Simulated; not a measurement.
# Si2DyAl2, PBE: a self-consistent calculation at fixed positions

Program: an electronic-structure code (development build), plane waves with its own PAW datasets. The cell is strained, with displaced atoms. It was generated, and needn't be a real material.

## Input

Lengths are in Å, energies in eV and positions fractional. Keys for the starting density, mixing and convergence are left out.

```yaml
crystal:
  lattice:
    - [4.296866, -0.015445, 0.016328]
    - [-2.161808, 3.732206, -0.02313]
    - [0.02563, -0.027125, 6.782746]
  atoms:
    - { symbol: Si, position: [0.328663, 0.656779, 0.283419] }
    - { symbol: Si, position: [0.66648, 0.323741, 0.734171] }
    - { symbol: Dy, position: [0.983259, 0.004877, 0.984057] }
    - { symbol: Al, position: [0.294453, 0.641335, 0.647705] }
    - { symbol: Al, position: [0.673849, 0.33955, 0.336047] }
kpoints:
  mp_grid: { grid: [5, 5, 3], shift: [0.0, 0.5, 0.0] }
magnetization:
  spin_polarized: false
scf:
  occupations: { method: fermi_dirac }
  lower_state_search: "off"
hamiltonian:
  pseudopotentials: { kind: paw }
  xc: pbe
basis:
  ecutwfc: 420
```

## Result

- Free energy: -12950.0773 eV per cell, -2590.0155 eV per atom (its zero depends on the PAW datasets)
- Energy extrapolated to zero smearing: -12949.6661 eV per cell
- Valence electrons: 34
- k-points at the start of the run: 38
- Spin: not polarised

Electrons near each atom are the smooth valence density's integral over a sphere (radii in Å: Si 1.40, Dy 1.40, Al 1.40). The spheres may overlap, only waves up to 11 Å⁻¹ are summed, and the values aren't ionic charges.

| Atom | Electrons |
|---|---|
| Si 1 | 3.45 |
| Si 2 | 3.42 |
| Dy 3 | 17.86 |
| Al 4 | 2.15 |
| Al 5 | 2.09 |

Long-wave Fourier components of the smooth valence density, as its integral over the cell times exp(-iG·r), in electrons:

| h k l | d, Å | Re | Im |
|---|---|---|---|
| 0 0 1 | 6.782 | 14.4 | 1.73 |
| 1 -1 0 | 3.733 | 11.4 | 2.03 |
| 0 1 0 | 3.724 | 11.4 | -0.63 |
| 1 0 0 | 3.710 | 11.9 | 1.42 |
| 0 0 2 | 3.391 | 10.0 | 3.02 |
| 1 -1 1 | 3.285 | 15.1 | 2.80 |
| 0 1 -1 | 3.276 | 12.5 | -2.03 |
| 1 0 1 | 3.259 | 12.2 | 3.05 |
| 1 -1 -1 | 3.256 | 12.6 | 0.43 |
| 0 1 1 | 3.254 | 15.5 | 0.86 |
| 1 0 -1 | 3.252 | 15.2 | 0.22 |
| 1 -1 2 | 2.523 | 11.0 | 3.65 |
| 0 1 -2 | 2.518 | 11.5 | -2.35 |
| 1 0 2 | 2.506 | 11.1 | 3.17 |

This state isn't known to be the ground state.
